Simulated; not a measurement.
# O8Mn2W2, PBE +U: a self-consistent calculation at fixed positions

Program: an electronic-structure code (development build), plane waves with its own PAW datasets. The cell matches entry 8103833 of the Crystallography Open Database, at 0.976 times its volume per atom.

## Input

Lengths are in Å, energies in eV and positions fractional. Keys for the starting density, mixing and convergence are left out.

```yaml
crystal:
  lattice:
    - [4.78117625, 0.0, 0.0]
    - [0.0, 5.71360482, 0.0]
    - [0.07571518, 0.0, 4.9293828]
  atoms:
    - { symbol: O, position: [0.2528, 0.3776, 0.108] }
    - { symbol: O, position: [0.7472, 0.3776, 0.392] }
    - { symbol: O, position: [0.7472, 0.6224, 0.892] }
    - { symbol: O, position: [0.2528, 0.6224, 0.608] }
    - { symbol: O, position: [0.21, 0.0987, 0.5568] }
    - { symbol: O, position: [0.79, 0.0987, 0.9432] }
    - { symbol: O, position: [0.79, 0.9013, 0.4432] }
    - { symbol: O, position: [0.21, 0.9013, 0.0568] }
    - { symbol: Mn, position: [0.5, 0.6804, 0.25], spin: 4.5 }
    - { symbol: Mn, position: [0.5, 0.3196, 0.75], spin: -4.5 }
    - { symbol: W, position: [0.0, 0.1815, 0.25], spin: 1.0 }
    - { symbol: W, position: [0.0, 0.8185, 0.75], spin: -1.0 }
kpoints:
  mp_grid: { grid: [4, 3, 4], shift: [0.0, 0.0, 0.5] }
magnetization:
  spin_polarized: true
scf:
  occupations: { method: fermi_dirac }
hamiltonian:
  pseudopotentials: { kind: paw }
  xc: pbe
  hubbard:
    projectors: all-electron-ortho-atomic
    sites:
      - { species: Mn, l: d, u_eff: 5.31 }
      - { species: W, l: d, u_eff: 2.17 }
basis:
  ecutwfc: 420
```

## Result

- Free energy: -33103.4802 eV per cell, -2758.6233 eV per atom (its zero depends on the PAW datasets)
- Energy extrapolated to zero smearing: -33103.4802 eV per cell
- Valence electrons: 106
- k-points at the start of the run: 16
- Spin: collinear
- Total spin moment of the cell: about 0.0 μB

Electrons near each atom are the smooth valence density's integral over a sphere (radii in Å: O 0.95, Mn 1.40, W 1.40). The spheres may overlap, only waves up to 11 Å⁻¹ are summed, and the values aren't ionic charges. The spin moments are the program's own, from other spheres that don't overlap.

| Atom | Electrons | Spin moment, μB |
|---|---|---|
| O 1 | 5.83 | 0.00 |
| O 2 | 5.83 | 0.00 |
| O 3 | 5.83 | 0.00 |
| O 4 | 5.83 | 0.00 |
| O 5 | 5.83 | 0.00 |
| O 6 | 5.83 | 0.00 |
| O 7 | 5.83 | 0.00 |
| O 8 | 5.83 | 0.00 |
| Mn 9 | 14.15 | 4.19 |
| Mn 10 | 14.15 | -4.19 |
| W 11 | 13.77 | -0.01 |
| W 12 | 13.77 | 0.01 |

Long-wave Fourier components of the smooth valence density, as its integral over the cell times exp(-iG·r), in electrons:

| h k l | d, Å | Re | Im |
|---|---|---|---|
| 0 1 0 | 5.714 | 0.32 | 0.00 |
| 1 0 0 | 4.781 | 0.43 | 0.00 |
| 0 1 1 | 3.732 | 0.27 | 0.00 |
| 0 1 -1 | 3.732 | -0.27 | 0.00 |
| 1 1 0 | 3.667 | 21.0 | 0.00 |
| 1 -1 0 | 3.667 | 21.0 | 0.00 |
| 1 1 1 | 2.959 | -30.4 | 0.00 |
| 1 -1 1 | 2.959 | 30.4 | 0.00 |
| 1 1 -1 | 2.925 | 29.6 | 0.00 |
| 1 -1 -1 | 2.925 | -29.6 | 0.00 |
| 0 2 0 | 2.857 | -15.5 | 0.00 |
| 0 2 1 | 2.472 | -7.63 | 0.00 |
| 0 2 -1 | 2.472 | 7.63 | 0.00 |
| 0 0 2 | 2.465 | -14.3 | 0.00 |

This state isn't known to be the ground state.
